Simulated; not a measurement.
# Cl4Mn2, PBEsol: a self-consistent calculation at fixed positions

Program: an electronic-structure code (development build), plane waves with its own PAW datasets. The cell is a known structure type with other elements put in, at an estimated volume. It was generated, and needn't be a real material.

## Input

Lengths are in Å, energies in eV and positions fractional. Keys for the starting density, mixing and convergence are left out.

```yaml
crystal:
  lattice:
    - [0.0, 5.35469172, 0.0]
    - [5.35469172, 0.0, 0.0]
    - [2.67734586, 2.67734586, -5.12356105]
  atoms:
    - { symbol: Cl, position: [0.375, 0.375, 0.75] }
    - { symbol: Cl, position: [0.625, 0.125, 0.25] }
    - { symbol: Cl, position: [0.875, 0.875, 0.75] }
    - { symbol: Cl, position: [0.125, 0.625, 0.25] }
    - { symbol: Mn, position: [0.0, 0.0, 0.0] }
    - { symbol: Mn, position: [0.75, 0.25, 0.5] }
kpoints:
  mp_grid: { grid: [4, 4, 4], shift: [0.0, 0.0, 0.5] }
magnetization:
  spin_polarized: false
scf:
  occupations: { method: fermi_dirac }
  lower_state_search: "off"
hamiltonian:
  pseudopotentials: { kind: paw }
  xc: pbesol
basis:
  ecutwfc: 420
```

## Result

- Free energy: -11981.8047 eV per cell, -1996.9674 eV per atom (its zero depends on the PAW datasets)
- Energy extrapolated to zero smearing: -11981.6160 eV per cell
- Valence electrons: 58
- k-points at the start of the run: 11
- Spin: not polarised

Electrons near each atom are the smooth valence density's integral over a sphere (radii in Å: Cl 1.28, Mn 1.40). The spheres may overlap, only waves up to 11 Å⁻¹ are summed, and the values aren't ionic charges.

| Atom | Electrons |
|---|---|
| Cl 1 | 6.22 |
| Cl 2 | 6.22 |
| Cl 3 | 6.22 |
| Cl 4 | 6.22 |
| Mn 5 | 14.48 |
| Mn 6 | 14.48 |

Long-wave Fourier components of the smooth valence density, as the integral over the cell of the density times exp(-iG·r), in electrons:

| h k l | d, Å | Re | Im |
|---|---|---|---|
| 0 1 0 | 4.746 | 12.6 | -12.6 |
| 0 1 1 | 4.746 | 12.6 | 12.6 |
| 1 0 0 | 4.746 | 12.6 | 12.6 |
| 1 0 1 | 4.746 | 12.6 | -12.6 |
| 1 1 0 | 3.045 | 20.9 | 14.2 |
| 1 1 2 | 3.045 | 20.9 | -14.2 |
| 1 -1 1 | 3.045 | 20.9 | 14.2 |
| 1 -1 -1 | 3.045 | 20.9 | -14.2 |
| 0 1 2 | 2.880 | 10.0 | -10.0 |
| 0 1 -1 | 2.880 | 10.0 | 10.0 |
| 1 0 2 | 2.880 | 10.0 | 10.0 |
| 1 0 -1 | 2.880 | 10.0 | -10.0 |
| 0 2 1 | 2.677 | 7.80 | 0.00 |
| 2 0 1 | 2.677 | 7.80 | 0.00 |

This state isn't known to be the ground state. Spin polarisation was switched off, and a magnetic state may lie much lower.
